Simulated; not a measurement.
# Be7B2, a composed functional: a self-consistent calculation at fixed positions

Program: an electronic-structure code (development build), plane waves with its own PAW datasets. The cell is a crystal's, with a point defect. It was generated, and needn't be a real material.

## Input

Lengths are in Å, energies in eV and positions fractional. Keys for the starting density, mixing and convergence are left out.

```yaml
crystal:
  lattice:
    - [3.357898, 0.008547, 0.002879]
    - [0.008547, 3.347993, -0.000242]
    - [0.006025, -0.000507, 7.043412]
  atoms:
    - { symbol: Be, position: [0.997765, 0.041716, 0.993885] }
    - { symbol: Be, position: [0.504146, 0.535852, 0.994606] }
    - { symbol: Be, position: [0.498434, 0.999337, 0.516821] }
    - { symbol: B, position: [0.014345, 0.493088, 0.174347] }
    - { symbol: B, position: [0.509926, 0.021228, 0.84671] }
    - { symbol: Be, position: [0.989071, 0.021782, 0.307935] }
    - { symbol: Be, position: [0.491724, 0.449614, 0.304312] }
    - { symbol: Be, position: [0.493318, 0.478621, 0.731221] }
    - { symbol: Be, position: [0.996821, 0.988858, 0.719897] }
kpoints:
  mp_grid: { grid: [5, 5, 3], shift: [0.5, 0.5, 0.5] }
magnetization:
  spin_polarized: false
scf:
  occupations: { method: fermi_dirac, width: 0.0517 }
  lower_state_search: "off"
hamiltonian:
  pseudopotentials: { kind: paw }
  xc: { exchange: slater, correlation: lda }
basis:
  ecutwfc: 420
```

## Result

- Free energy: -914.9939 eV per cell, -101.6660 eV per atom (its zero depends on the PAW datasets)
- Energy extrapolated to zero smearing: -914.9860 eV per cell
- Valence electrons: 20
- k-points at the start of the run: 38
- Spin: not polarised

Electrons near each atom are the smooth valence density's integral over a sphere (radii in Å: Be 1.31, B 1.15). The spheres may overlap, only waves up to 11 Å⁻¹ are summed, and the values aren't ionic charges.

| Atom | Electrons |
|---|---|
| Be 1 | 2.53 |
| Be 2 | 2.56 |
| Be 3 | 2.07 |
| B 4 | 3.10 |
| B 5 | 3.33 |
| Be 6 | 2.35 |
| Be 7 | 2.35 |
| Be 8 | 2.57 |
| Be 9 | 2.44 |

Long-wave Fourier components of the smooth valence density, as its integral over the cell times exp(-iG·r), in electrons:

| h k l | d, Å | Re | Im |
|---|---|---|---|
| 0 0 1 | 7.043 | 2.71 | 0.20 |
| 0 0 2 | 3.522 | -2.07 | 0.80 |
| 1 0 0 | 3.358 | -0.77 | -0.03 |
| 0 1 0 | 3.348 | 0.76 | -0.82 |
| 1 0 1 | 3.033 | 0.12 | -2.66 |
| 1 0 -1 | 3.029 | 0.52 | 2.68 |
| 0 1 -1 | 3.024 | -0.35 | -2.67 |
| 0 1 1 | 3.024 | -0.61 | 2.56 |
| 1 0 2 | 2.432 | -0.53 | -1.65 |
| 1 0 -2 | 2.428 | -0.22 | 1.76 |
| 0 1 -2 | 2.427 | 0.22 | -1.39 |
| 0 1 2 | 2.426 | 0.61 | 1.88 |
| 1 1 0 | 2.377 | -0.53 | 0.28 |
| 1 -1 0 | 2.365 | -0.53 | 0.15 |

This state isn't known to be the ground state.
